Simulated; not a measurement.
# Au3Zn3La3, PBE: a self-consistent calculation at fixed positions

Program: an electronic-structure code (development build), plane waves with its own PAW datasets. The cell is a known structure type with other elements put in, then strained and with its atoms displaced. It was generated, and needn't be a real material.

## Input

Lengths are in Å, energies in eV and positions fractional. Keys for the starting density, mixing and convergence are left out.

```yaml
crystal:
  lattice:
    - [7.572283, -0.07688, 0.153726]
    - [-3.852722, 6.668194, 0.05039]
    - [0.085846, 0.082056, 4.085639]
  atoms:
    - { symbol: Au, position: [0.993107, 0.988534, 0.49555] }
    - { symbol: Zn, position: [0.266729, 0.00434, 0.983983] }
    - { symbol: Zn, position: [0.728734, 0.738813, 0.010389] }
    - { symbol: Zn, position: [0.989257, 0.236783, 0.989699] }
    - { symbol: Au, position: [0.343729, 0.662526, 0.994719] }
    - { symbol: Au, position: [0.680663, 0.33592, 0.017354] }
    - { symbol: La, position: [0.57525, 0.98496, 0.547637] }
    - { symbol: La, position: [0.410957, 0.384593, 0.532114] }
    - { symbol: La, position: [0.002196, 0.611236, 0.549161] }
kpoints:
  mp_grid: { grid: [3, 3, 5], shift: [0.0, 0.5, 0.0] }
magnetization:
  spin_polarized: false
scf:
  occupations: { method: fermi_dirac }
  lower_state_search: "off"
hamiltonian:
  pseudopotentials: { kind: paw }
  xc: pbe
basis:
  ecutwfc: 420
```

## Result

- Free energy: -68160.6522 eV per cell, -7573.4058 eV per atom (its zero depends on the PAW datasets)
- Energy extrapolated to zero smearing: -68160.5473 eV per cell
- Valence electrons: 126
- k-points at the start of the run: 23
- Spin: not polarised

Electrons near each atom are the smooth valence density's integral over a sphere (radii in Å: Au 1.40, Zn 1.40, La 1.40). The spheres may overlap, only waves up to 11 Å⁻¹ are summed, and the values aren't ionic charges.

| Atom | Electrons |
|---|---|
| Au 1 | 17.87 |
| Zn 2 | 11.24 |
| Zn 3 | 11.23 |
| Zn 4 | 11.13 |
| Au 5 | 17.97 |
| Au 6 | 17.96 |
| La 7 | 8.28 |
| La 8 | 8.26 |
| La 9 | 8.27 |

Long-wave Fourier components of the smooth valence density, as its integral over the cell times exp(-iG·r), in electrons:

| h k l | d, Å | Re | Im |
|---|---|---|---|
| 1 -1 0 | 6.632 | 5.20 | -0.66 |
| 0 1 0 | 6.625 | 6.03 | 1.51 |
| 1 0 0 | 6.511 | 2.38 | 1.96 |
| 0 0 1 | 4.081 | 25.9 | 4.41 |
| 1 -2 0 | 3.850 | 24.9 | -8.42 |
| 2 -1 0 | 3.783 | 23.0 | 5.87 |
| 1 1 0 | 3.779 | 24.5 | -10.0 |
| 1 0 1 | 3.548 | -12.6 | 1.35 |
| 0 1 1 | 3.538 | -16.1 | -0.77 |
| 1 -1 1 | 3.502 | -15.6 | 1.49 |
| 1 -1 -1 | 3.450 | -13.7 | 5.20 |
| 0 1 -1 | 3.414 | -14.0 | -2.14 |
| 1 0 -1 | 3.374 | -18.2 | 1.49 |
| 2 -2 0 | 3.316 | -1.82 | 2.99 |

This state isn't known to be the ground state.
